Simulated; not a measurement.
# Sr2O3Mn, a composed functional: a self-consistent calculation at fixed positions

Program: an electronic-structure code (development build), plane waves with its own PAW datasets. The cell is a known structure type with other elements put in, at an estimated volume. It was generated, and needn't be a real material.

## Input

Lengths are in Å, energies in eV and positions fractional. Keys for the starting density, mixing and convergence are left out.

```yaml
crystal:
  lattice:
    - [2.48757049, 2.54862398, 0.0]
    - [2.48757049, -2.54862398, 0.0]
    - [1.57429379, 0.0, -11.13122579]
  atoms:
    - { symbol: Sr, position: [0.433, 0.433, 0.728] }
    - { symbol: Sr, position: [0.567, 0.567, 0.272] }
    - { symbol: O, position: [0.0, 0.0, 0.657] }
    - { symbol: O, position: [0.0, 0.0, 0.343] }
    - { symbol: Mn, position: [0.0, 0.0, 0.5], spin: 4.5 }
    - { symbol: O, position: [0.5, 0.5, 0.5] }
kpoints:
  mp_grid: { grid: [3, 3, 1], shift: [0, 0, 0] }
magnetization:
  spin_polarized: true
scf:
  occupations: { method: fermi_dirac }
hamiltonian:
  pseudopotentials: { kind: paw }
  xc: { exchange: pbe, correlation: pbe, exx: { coeff: 0.087 } }
total_charge: -2
basis:
  ecutwfc: 420
```

## Result

The hybrid ran on the mesh above. Its free energy and density were then corrected to a 5×5×2 mesh, by adding the change that a PBE run showed between the two meshes.

- Free energy: -12681.0986 eV per cell, -2113.5164 eV per atom (its zero depends on the PAW datasets)
- Valence electrons: 55
- k-points at the start of the run: 4
- Spin: collinear
- Total spin moment of the cell: about 4.8 μB

Electrons near each atom are the smooth valence density's integral over a sphere (radii in Å: Sr 1.40, O 0.95, Mn 1.40). The spheres may overlap, only waves up to 11 Å⁻¹ are summed, and the values aren't ionic charges. The spin moments are the program's own, from other spheres that don't overlap.

| Atom | Electrons | Spin moment, μB |
|---|---|---|
| Sr 1 | 8.17 | -0.01 |
| Sr 2 | 8.17 | -0.01 |
| O 3 | 5.79 | 0.04 |
| O 4 | 5.79 | 0.04 |
| Mn 5 | 15.23 | 3.43 |
| O 6 | 5.62 | 0.23 |

Long-wave Fourier components of the smooth valence density, as its integral over the cell times exp(-iG·r), in electrons:

| h k l | d, Å | Re | Im |
|---|---|---|---|
| 0 0 1 | 11.131 | -29.5 | 0.00 |
| 0 0 2 | 5.566 | 0.14 | 0.00 |
| 0 0 3 | 3.710 | -1.79 | 0.00 |
| 0 1 0 | 3.542 | 6.26 | 0.00 |
| 1 0 0 | 3.542 | 6.26 | 0.00 |
| 0 1 1 | 3.478 | -5.87 | 0.00 |
| 1 0 1 | 3.478 | -5.87 | 0.00 |
| 0 1 -1 | 3.281 | -14.1 | 0.00 |
| 1 0 -1 | 3.281 | -14.1 | 0.00 |
| 0 1 2 | 3.135 | 9.56 | 0.00 |
| 1 0 2 | 3.135 | 9.56 | 0.00 |
| 0 1 -2 | 2.861 | 10.8 | 0.00 |
| 1 0 -2 | 2.861 | 10.8 | 0.00 |
| 0 0 4 | 2.783 | 15.4 | 0.00 |

This state isn't known to be the ground state.
